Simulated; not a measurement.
# P2Pd2La2, a composed functional: a self-consistent calculation at fixed positions

Program: an electronic-structure code (development build), plane waves with its own PAW datasets. The cell is a known structure type with other elements put in, at an estimated volume. It was generated, and needn't be a real material.

## Input

Lengths are in Å, energies in eV and positions fractional. Keys for the starting density, mixing and convergence are left out.

```yaml
crystal:
  lattice:
    - [4.278201, 0.0, 0.0]
    - [-2.139101, 3.705033, 0.0]
    - [0.0, 0.0, 7.931553]
  atoms:
    - { symbol: P, position: [0.3333, 0.6667, 0.75] }
    - { symbol: P, position: [0.6666, 0.3333, 0.25] }
    - { symbol: Pd, position: [0.3333, 0.6667, 0.25] }
    - { symbol: Pd, position: [0.6666, 0.3333, 0.75] }
    - { symbol: La, position: [0.0, 0.0, 0.0] }
    - { symbol: La, position: [0.0, 0.0, 0.5] }
kpoints:
  mp_grid: { grid: [5, 5, 3], shift: [0.0, 0.0, 0.5] }
magnetization:
  spin_polarized: false
scf:
  occupations: { method: fermi_dirac }
  lower_state_search: "off"
hamiltonian:
  pseudopotentials: { kind: paw }
  xc: { exchange: r2scan, correlation: pbe }
total_charge: 2
basis:
  ecutwfc: 500
```

## Result

- Free energy: -28052.1657 eV per cell, -4675.3609 eV per atom (its zero depends on the PAW datasets)
- Energy extrapolated to zero smearing: -28052.0825 eV per cell
- Valence electrons: 66
- k-points at the start of the run: 18
- Spin: not polarised

Electrons near each atom are the smooth valence density's integral over a sphere (radii in Å: P 1.39, Pd 1.40, La 1.40). The spheres may overlap, only waves up to 11 Å⁻¹ are summed, and the values aren't ionic charges.

| Atom | Electrons |
|---|---|
| P 1 | 4.55 |
| P 2 | 4.55 |
| Pd 3 | 17.31 |
| Pd 4 | 17.31 |
| La 5 | 8.00 |
| La 6 | 8.00 |

Long-wave Fourier components of the smooth valence density, as its integral over the cell times exp(-iG·r), in electrons:

| h k l | d, Å | Re | Im |
|---|---|---|---|
| 0 0 2 | 3.966 | -21.7 | 0.00 |
| 0 1 0 | 3.705 | -5.29 | 0.00 |
| 1 0 0 | 3.705 | -5.30 | -0.01 |
| 1 -1 0 | 3.705 | -5.30 | -0.01 |
| 0 1 1 | 3.357 | 18.0 | 0.00 |
| 0 1 -1 | 3.357 | -18.0 | 0.00 |
| 1 0 1 | 3.357 | -18.0 | -0.01 |
| 1 0 -1 | 3.357 | 18.0 | 0.01 |
| 1 -1 1 | 3.357 | 18.0 | 0.01 |
| 1 -1 -1 | 3.357 | -18.0 | -0.01 |
| 0 1 2 | 2.707 | 18.5 | 0.00 |
| 0 1 -2 | 2.707 | 18.5 | 0.00 |
| 1 0 2 | 2.707 | 18.5 | 0.00 |
| 1 0 -2 | 2.707 | 18.5 | 0.00 |

This state isn't known to be the ground state.
